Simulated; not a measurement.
# Ce4Sb4Te4, PBE: a self-consistent calculation at fixed positions

Program: an electronic-structure code (development build), plane waves with its own PAW datasets. The cell is a crystal's, with a point defect. It was generated, and needn't be a real material.

## Input

Lengths are in Å, energies in eV and positions fractional. Keys for the starting density, mixing and convergence are left out.

```yaml
crystal:
  lattice:
    - [18.718914, -0.000951, -0.006838]
    - [-0.000217, 4.27951, -0.001082]
    - [-0.001568, -0.001086, 4.292693]
  atoms:
    - { symbol: Ce, position: [0.500552, 0.726514, 0.242061] }
    - { symbol: Sb, position: [0.012457, 0.242211, 0.768341] }
    - { symbol: Sb, position: [0.012752, 0.740171, 0.28162] }
    - { symbol: Sb, position: [0.504802, 0.248846, 0.796028] }
    - { symbol: Sb, position: [0.361462, 0.250562, 0.218294] }
    - { symbol: Ce, position: [0.147008, 0.717138, 0.821133] }
    - { symbol: Ce, position: [0.87147, 0.239232, 0.25079] }
    - { symbol: Ce, position: [0.63475, 0.776312, 0.702605] }
    - { symbol: Te, position: [0.187769, 0.24145, 0.234938] }
    - { symbol: Te, position: [0.317636, 0.775203, 0.722185] }
    - { symbol: Te, position: [0.687704, 0.238147, 0.241939] }
    - { symbol: Te, position: [0.817449, 0.724694, 0.744841] }
kpoints:
  mp_grid: { grid: [1, 4, 4], shift: [0.5, 0.5, 0.5] }
magnetization:
  spin_polarized: false
scf:
  occupations: { method: fermi_dirac }
  lower_state_search: "off"
hamiltonian:
  pseudopotentials: { kind: paw }
  xc: pbe
basis:
  ecutwfc: 420
```

## Result

- Free energy: -80169.4200 eV per cell, -6680.7850 eV per atom (its zero depends on the PAW datasets)
- Energy extrapolated to zero smearing: -80168.9485 eV per cell
- Valence electrons: 172
- k-points at the start of the run: 8
- Spin: not polarised

Electrons near each atom are the smooth valence density's integral over a sphere (radii in Å: Ce 1.40, Sb 1.40, Te 1.40). The spheres may overlap, only waves up to 11 Å⁻¹ are summed, and the values aren't ionic charges.

| Atom | Electrons |
|---|---|
| Ce 1 | 9.51 |
| Sb 2 | 13.15 |
| Sb 3 | 13.15 |
| Sb 4 | 13.38 |
| Sb 5 | 12.99 |
| Ce 6 | 9.43 |
| Ce 7 | 9.29 |
| Ce 8 | 9.41 |
| Te 9 | 14.26 |
| Te 10 | 14.06 |
| Te 11 | 14.20 |
| Te 12 | 14.20 |

Long-wave Fourier components of the smooth valence density, as the integral over the cell of the density times exp(-iG·r), in electrons:

| h k l | d, Å | Re | Im |
|---|---|---|---|
| 1 0 0 | 18.719 | 0.84 | -5.26 |
| 2 0 0 | 9.360 | 4.33 | -0.42 |
| 3 0 0 | 6.240 | 6.02 | -3.37 |
| 4 0 0 | 4.680 | 5.88 | -7.25 |
| 0 0 1 | 4.293 | 5.18 | -1.12 |
| 0 1 0 | 4.279 | 0.52 | -8.70 |
| 1 0 -1 | 4.185 | 1.96 | -2.61 |
| 1 0 1 | 4.183 | -5.48 | -6.43 |
| 1 -1 0 | 4.172 | 0.74 | -6.84 |
| 1 1 0 | 4.172 | -4.98 | 5.33 |
| 2 0 -1 | 3.903 | 5.87 | -6.59 |
| 2 0 1 | 3.901 | -1.84 | 2.98 |
| 2 -1 0 | 3.892 | 2.23 | 3.01 |
| 2 1 0 | 3.892 | -5.89 | -3.86 |

This state isn't known to be the ground state. Spin polarisation was switched off, and a magnetic state may lie much lower.
